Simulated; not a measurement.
# Se4In2Cd, r2SCAN: a self-consistent calculation at fixed positions

Program: an electronic-structure code (development build), plane waves with its own PAW datasets. The cell is a known structure type with other elements put in, then strained and with its atoms displaced. It was generated, and needn't be a real material.

## Input

Lengths are in Å, energies in eV and positions fractional. Keys for the starting density, mixing and convergence are left out.

```yaml
crystal:
  lattice:
    - [4.2436, 0.017444, -0.027498]
    - [-2.106694, 3.609292, 0.003927]
    - [-0.089377, -0.036863, 13.677746]
  atoms:
    - { symbol: Se, position: [0.990825, 0.993521, 0.33943] }
    - { symbol: Se, position: [0.31531, 0.662225, 0.098302] }
    - { symbol: In, position: [0.332441, 0.656101, 0.288875] }
    - { symbol: In, position: [0.346177, 0.659181, 0.804631] }
    - { symbol: Cd, position: [0.995862, 0.993148, 0.535225] }
    - { symbol: Se, position: [0.648271, 0.309611, 0.926141] }
    - { symbol: Se, position: [0.353021, 0.676408, 0.612864] }
kpoints:
  mp_grid: { grid: [5, 5, 2], shift: [0.0, 0.5, 0.5] }
magnetization:
  spin_polarized: false
scf:
  occupations: { method: fermi_dirac }
  lower_state_search: "off"
hamiltonian:
  pseudopotentials: { kind: paw }
  xc: r2scan
basis:
  ecutwfc: 500
```

## Result

- Free energy: -41405.9394 eV per cell, -5915.1342 eV per atom (its zero depends on the PAW datasets)
- Energy extrapolated to zero smearing: -41405.8844 eV per cell
- Valence electrons: 110
- k-points at the start of the run: 25
- Spin: not polarised

Electrons near each atom are the smooth valence density's integral over a sphere (radii in Å: Se 1.40, In 1.40, Cd 1.40). The spheres may overlap, only waves up to 11 Å⁻¹ are summed, and the values aren't ionic charges.

| Atom | Electrons |
|---|---|
| Se 1 | 15.24 |
| Se 2 | 14.76 |
| In 3 | 11.60 |
| In 4 | 11.26 |
| Cd 5 | 18.74 |
| Se 6 | 14.72 |
| Se 7 | 15.13 |

Long-wave Fourier components of the smooth valence density, as the integral over the cell of the density times exp(-iG·r), in electrons:

| h k l | d, Å | Re | Im |
|---|---|---|---|
| 0 0 1 | 13.677 | -11.2 | -1.21 |
| 0 0 2 | 6.838 | 7.25 | 1.13 |
| 0 0 3 | 4.559 | 3.83 | 22.4 |
| 1 0 0 | 3.674 | -1.49 | -24.9 |
| 1 -1 0 | 3.647 | 1.22 | 26.3 |
| 0 1 0 | 3.618 | 1.46 | 25.5 |
| 1 0 -1 | 3.560 | -21.7 | 18.2 |
| 1 0 1 | 3.535 | -30.7 | -6.91 |
| 1 -1 -1 | 3.531 | -31.6 | 0.35 |
| 1 -1 1 | 3.517 | -24.6 | -17.0 |
| 0 1 -1 | 3.502 | -30.3 | -1.51 |
| 0 1 1 | 3.493 | -21.7 | -18.4 |
| 0 0 4 | 3.419 | -16.0 | -35.1 |
| 1 0 -2 | 3.255 | 27.6 | 6.75 |

This state isn't known to be the ground state.
